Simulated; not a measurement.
# S8Na4As4, a composed functional: a self-consistent calculation at fixed positions

Program: an electronic-structure code (development build), plane waves with its own PAW datasets. The cell is a slab in vacuum. It was generated, and needn't be a real material.

## Input

Lengths are in Å, energies in eV and positions fractional. Keys for the starting density, mixing and convergence are left out.

```yaml
crystal:
  lattice:
    - [8.513361, 0.0, 0.0]
    - [0.106355, 11.695763, 0.0]
    - [0.0, 0.0, 13.102978]
  atoms:
    - { symbol: S, position: [0.897584, 0.127874, 0.197595] }
    - { symbol: S, position: [0.822127, 0.638643, 0.264958] }
    - { symbol: S, position: [0.583787, 0.88192, 0.118086] }
    - { symbol: S, position: [0.655386, 0.380648, 0.038002] }
    - { symbol: Na, position: [0.614012, 0.125434, 0.065376] }
    - { symbol: Na, position: [0.615359, 0.624087, 0.083413] }
    - { symbol: Na, position: [0.86762, 0.877844, 0.240845] }
    - { symbol: Na, position: [0.854525, 0.374142, 0.227786] }
    - { symbol: S, position: [0.317064, 0.162738, 0.185003] }
    - { symbol: S, position: [0.407406, 0.664077, 0.279354] }
    - { symbol: S, position: [0.166475, 0.839537, 0.121936] }
    - { symbol: S, position: [0.075766, 0.346207, 0.035601] }
    - { symbol: As, position: [0.086871, 0.139754, 0.079846] }
    - { symbol: As, position: [0.146028, 0.649748, 0.076834] }
    - { symbol: As, position: [0.385025, 0.863976, 0.23376] }
    - { symbol: As, position: [0.315787, 0.357405, 0.231617] }
kpoints:
  mp_grid: { grid: [2, 2, 1], shift: [0.5, 0.0, 0.0] }
magnetization:
  spin_polarized: false
scf:
  occupations: { method: fermi_dirac }
  lower_state_search: "off"
hamiltonian:
  pseudopotentials: { kind: paw }
  xc: { exchange: { pbe: 0.77, rpbe: 0.23 }, correlation: vwn5 }
basis:
  ecutwfc: 420
```

## Result

- Free energy: -32936.0276 eV per cell, -2058.5017 eV per atom (its zero depends on the PAW datasets)
- Energy extrapolated to zero smearing: -32935.7671 eV per cell
- Valence electrons: 144
- k-points at the start of the run: 2
- Spin: not polarised

Electrons near each atom are the smooth valence density's integral over a sphere (radii in Å: S 1.32, Na 1.40, As 1.40). The spheres may overlap, only waves up to 11 Å⁻¹ are summed, and the values aren't ionic charges.

| Atom | Electrons |
|---|---|
| S 1 | 5.31 |
| S 2 | 4.98 |
| S 3 | 5.28 |
| S 4 | 4.98 |
| Na 5 | 8.16 |
| Na 6 | 8.15 |
| Na 7 | 8.18 |
| Na 8 | 8.14 |
| S 9 | 5.25 |
| S 10 | 5.06 |
| S 11 | 5.28 |
| S 12 | 5.03 |
| As 13 | 13.90 |
| As 14 | 13.59 |
| As 15 | 13.90 |
| As 16 | 13.55 |

Long-wave Fourier components of the smooth valence density, as the integral over the cell of the density times exp(-iG·r), in electrons:

| h k l | d, Å | Re | Im |
|---|---|---|---|
| 0 0 1 | 13.103 | 68.4 | -101 |
| 0 1 0 | 11.696 | 1.17 | 0.41 |
| 0 1 1 | 8.725 | 6.56 | -10.6 |
| 0 1 -1 | 8.725 | -3.42 | -3.50 |
| 1 0 0 | 8.513 | 2.25 | -16.1 |
| 1 0 1 | 7.139 | -5.41 | -5.15 |
| 1 0 -1 | 7.139 | 19.8 | -9.47 |
| 1 1 0 | 6.913 | 0.68 | -12.0 |
| 1 -1 0 | 6.853 | -0.95 | 10.4 |
| 0 0 2 | 6.551 | -25.3 | -63.4 |
| 1 1 1 | 6.114 | -4.71 | -2.28 |
| 1 1 -1 | 6.114 | 13.1 | -7.24 |
| 1 -1 1 | 6.073 | 3.38 | 1.14 |
| 1 -1 -1 | 6.073 | -12.7 | 6.15 |

This state isn't known to be the ground state.
